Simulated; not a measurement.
# S4Al2Cu2, r2SCAN: a self-consistent calculation at fixed positions

Program: an electronic-structure code (development build), plane waves with its own PAW datasets. The cell is strained, with displaced atoms. It was generated, and needn't be a real material.

## Input

Lengths are in Å, energies in eV and positions fractional. Keys for the starting density, mixing and convergence are left out.

```yaml
crystal:
  lattice:
    - [0.088447, 4.915803, -0.088796]
    - [5.344447, 0.088447, -0.0449]
    - [2.760484, 2.589217, -5.191191]
  atoms:
    - { symbol: S, position: [0.366681, 0.392711, 0.75382] }
    - { symbol: S, position: [0.619634, 0.126841, 0.26293] }
    - { symbol: S, position: [0.882201, 0.859173, 0.749057] }
    - { symbol: S, position: [0.143677, 0.619487, 0.250875] }
    - { symbol: Al, position: [0.511843, 0.498586, 0.991771] }
    - { symbol: Al, position: [0.266962, 0.759793, 0.493227] }
    - { symbol: Cu, position: [0.001317, 0.989908, 0.005158] }
    - { symbol: Cu, position: [0.748087, 0.250246, 0.496059] }
kpoints:
  mp_grid: { grid: [4, 4, 4], shift: [0.5, 0.0, 0.5] }
magnetization:
  spin_polarized: false
scf:
  occupations: { method: fermi_dirac }
  lower_state_search: "off"
hamiltonian:
  pseudopotentials: { kind: paw }
  xc: r2scan
basis:
  ecutwfc: 500
```

## Result

- Free energy: -17973.6414 eV per cell, -2246.7052 eV per atom (its zero depends on the PAW datasets)
- Energy extrapolated to zero smearing: -17973.6414 eV per cell
- Valence electrons: 68
- k-points at the start of the run: 32
- Spin: not polarised

Electrons near each atom are the smooth valence density's integral over a sphere (radii in Å: S 1.32, Al 1.40, Cu 1.40). The spheres may overlap, only waves up to 11 Å⁻¹ are summed, and the values aren't ionic charges.

| Atom | Electrons |
|---|---|
| S 1 | 5.71 |
| S 2 | 5.76 |
| S 3 | 5.72 |
| S 4 | 5.68 |
| Al 5 | 2.80 |
| Al 6 | 2.87 |
| Cu 7 | 18.88 |
| Cu 8 | 18.95 |

Long-wave Fourier components of the smooth valence density, as the integral over the cell of the density times exp(-iG·r), in electrons:

| h k l | d, Å | Re | Im |
|---|---|---|---|
| 0 0 1 | 5.121 | -0.32 | -0.95 |
| 0 1 1 | 4.768 | 13.9 | 15.5 |
| 0 1 0 | 4.705 | 14.7 | -13.8 |
| 1 0 1 | 4.490 | 16.0 | -15.5 |
| 1 0 0 | 4.370 | 14.8 | 14.5 |
| 1 1 1 | 3.678 | 0.01 | -0.53 |
| 1 -1 0 | 3.555 | -0.08 | -0.93 |
| 1 1 2 | 3.042 | 29.6 | -10.3 |
| 1 -1 1 | 2.941 | 30.2 | 9.30 |
| 1 1 0 | 2.937 | 29.9 | 11.2 |
| 1 -1 -1 | 2.901 | 29.6 | -10.7 |
| 0 1 2 | 2.898 | 15.6 | -14.2 |
| 0 1 -1 | 2.856 | 14.5 | 15.7 |
| 1 0 2 | 2.850 | 12.9 | 12.9 |

This state isn't known to be the ground state.
